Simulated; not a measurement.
# N4Ho2, a composed functional: a self-consistent calculation at fixed positions

Program: an electronic-structure code (development build), plane waves with its own PAW datasets. The cell is a known structure type with other elements put in, at an estimated volume. It was generated, and needn't be a real material.

## Input

Lengths are in Å, energies in eV and positions fractional. Keys for the starting density, mixing and convergence are left out.

```yaml
crystal:
  lattice:
    - [0.0, 3.34408, 3.34408]
    - [3.34408, 0.0, 3.34408]
    - [3.34408, 3.34408, 0.0]
  atoms:
    - { symbol: "N", position: [0.625, 0.625, 0.625] }
    - { symbol: "N", position: [0.125, 0.625, 0.625] }
    - { symbol: "N", position: [0.625, 0.625, 0.125] }
    - { symbol: "N", position: [0.625, 0.125, 0.625] }
    - { symbol: Ho, position: [0.0, 0.0, 0.0] }
    - { symbol: Ho, position: [0.25, 0.25, 0.25] }
kpoints:
  mp_grid: { grid: [3, 3, 3], shift: [0, 0, 0] }
magnetization:
  spin_polarized: false
scf:
  occupations: { method: fermi_dirac }
hamiltonian:
  pseudopotentials: { kind: paw }
  xc:
    exchange: hjs_pbesol
    correlation: pbesol
    exx: { coeff: 0.292, omega: 0.162 }
total_charge: 2
basis:
  ecutwfc: 420
```

## Result

The hybrid ran on the mesh above. Its free energy and density were then corrected to a 5×5×5 mesh, by adding the change that a PBEsol run showed between the two meshes.

- Free energy: -24013.6004 eV per cell, -4002.2667 eV per atom (its zero depends on the PAW datasets)
- Valence electrons: 60
- Spin: not polarised

Electrons near each atom are the smooth valence density's integral over a sphere (radii in Å: N 1.02, Ho 1.40). The spheres may overlap, only waves up to 11 Å⁻¹ are summed, and the values aren't ionic charges.

| Atom | Electrons |
|---|---|
| N 1 | 4.22 |
| N 2 | 4.22 |
| N 3 | 4.22 |
| N 4 | 4.22 |
| Ho 5 | 18.53 |
| Ho 6 | 18.53 |

Long-wave Fourier components of the smooth valence density, as its integral over the cell times exp(-iG·r), in electrons:

| h k l | d, Å | Re | Im |
|---|---|---|---|
| 0 0 1 | 3.861 | 10.0 | -10.0 |
| 0 1 0 | 3.861 | 10.0 | -10.0 |
| 1 0 0 | 3.861 | 10.0 | -10.0 |
| 1 1 1 | 3.861 | 10.0 | 10.0 |
| 1 2 1 | 2.365 | 21.8 | 0.00 |
| 2 1 1 | 2.365 | 21.8 | 0.00 |
| 0 1 -1 | 2.365 | 21.8 | 0.00 |
| 1 0 -1 | 2.365 | 21.8 | 0.00 |
| 1 1 2 | 2.365 | 21.8 | 0.00 |
| 1 -1 0 | 2.365 | 21.8 | 0.00 |
| 1 1 -1 | 2.017 | 12.2 | -12.2 |
| 1 2 0 | 2.017 | 12.2 | 12.2 |
| 2 1 0 | 2.017 | 12.2 | 12.2 |
| 2 2 1 | 2.017 | 12.2 | -12.2 |

This state isn't known to be the ground state.
